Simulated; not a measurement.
# Cu4Al4O8, PBE +U: a self-consistent calculation at fixed positions

Program: an electronic-structure code (development build), plane waves with its own PAW datasets. The cell is strained, with displaced atoms. It was generated, and needn't be a real material.

## Input

Lengths are in Å, energies in eV and positions fractional. Keys for the starting density, mixing and convergence are left out.

```yaml
crystal:
  lattice:
    - [4.226729, 2.515215, 0.000373]
    - [-1.383419, 2.471064, -0.053319]
    - [0.10608, -0.182032, 11.618109]
  atoms:
    - { symbol: Cu, position: [0.166178, 0.518408, 0.248105] }
    - { symbol: Cu, position: [0.667333, 0.001585, 0.25034] }
    - { symbol: Cu, position: [0.332125, 0.995266, 0.749005] }
    - { symbol: Cu, position: [0.829322, 0.502868, 0.747358] }
    - { symbol: Al, position: [0.999608, 0.003123, 0.001774] }
    - { symbol: Al, position: [0.49804, 0.498184, 0.999166] }
    - { symbol: Al, position: [0.002675, 0.007614, 0.500352] }
    - { symbol: Al, position: [0.495791, 0.503297, 0.500695] }
    - { symbol: O, position: [0.16457, 0.501557, 0.08715] }
    - { symbol: O, position: [0.669882, 0.005932, 0.087015] }
    - { symbol: O, position: [0.334235, 0.004633, 0.584882] }
    - { symbol: O, position: [0.83642, 0.488832, 0.584384] }
    - { symbol: O, position: [0.165662, 0.496259, 0.419035] }
    - { symbol: O, position: [0.670444, 0.994429, 0.411702] }
    - { symbol: O, position: [0.332473, 0.007474, 0.914557] }
    - { symbol: O, position: [0.835777, 0.499237, 0.918815] }
kpoints:
  mp_grid: { grid: [4, 6, 2], shift: [0.5, 0.0, 0.5] }
magnetization:
  spin_polarized: true
scf:
  occupations: { method: fermi_dirac }
hamiltonian:
  pseudopotentials: { kind: paw }
  xc: pbe
  hubbard: { projectors: atomic, sites: [{ species: Cu, l: d, u_eff: 6.24 }] }
basis:
  ecutwfc: 420
```

## Result

- Free energy: -33200.5570 eV per cell, -2075.0348 eV per atom (its zero depends on the PAW datasets)
- Energy extrapolated to zero smearing: -33200.5570 eV per cell
- Valence electrons: 136
- k-points at the start of the run: 24
- Spin: collinear, with every site's spin moment under 0.01 μB

Electrons near each atom are the smooth valence density's integral over a sphere (radii in Å: Cu 1.40, Al 1.40, O 0.95). The spheres may overlap, only waves up to 11 Å⁻¹ are summed, and the values aren't ionic charges.

| Atom | Electrons |
|---|---|
| Cu 1 | 18.72 |
| Cu 2 | 18.85 |
| Cu 3 | 18.74 |
| Cu 4 | 18.67 |
| Al 5 | 3.96 |
| Al 6 | 3.80 |
| Al 7 | 4.08 |
| Al 8 | 3.87 |
| O 9 | 5.85 |
| O 10 | 5.84 |
| O 11 | 5.86 |
| O 12 | 5.85 |
| O 13 | 5.86 |
| O 14 | 5.83 |
| O 15 | 5.84 |
| O 16 | 5.84 |

Long-wave Fourier components of the smooth valence density, as the integral over the cell of the density times exp(-iG·r), in electrons:

| h k l | d, Å | Re | Im |
|---|---|---|---|
| 0 0 1 | 11.612 | -0.28 | -0.26 |
| 0 0 2 | 5.806 | -40.9 | -1.45 |
| 1 0 0 | 4.917 | 0.32 | 0.22 |
| 1 0 1 | 4.529 | 0.40 | -0.56 |
| 1 0 -1 | 4.526 | -0.31 | 0.28 |
| 0 0 3 | 3.871 | 0.41 | 0.05 |
| 1 0 2 | 3.754 | 0.53 | -0.89 |
| 1 0 -2 | 3.751 | 0.87 | 0.23 |
| 1 0 3 | 3.043 | 0.00 | 1.98 |
| 1 0 -3 | 3.040 | -0.52 | 1.63 |
| 0 0 4 | 2.903 | 40.4 | 2.28 |
| 0 1 0 | 2.829 | 0.06 | 1.40 |
| 0 1 -1 | 2.773 | -1.12 | 0.19 |
| 0 1 1 | 2.726 | 1.09 | -0.09 |

This state isn't known to be the ground state.
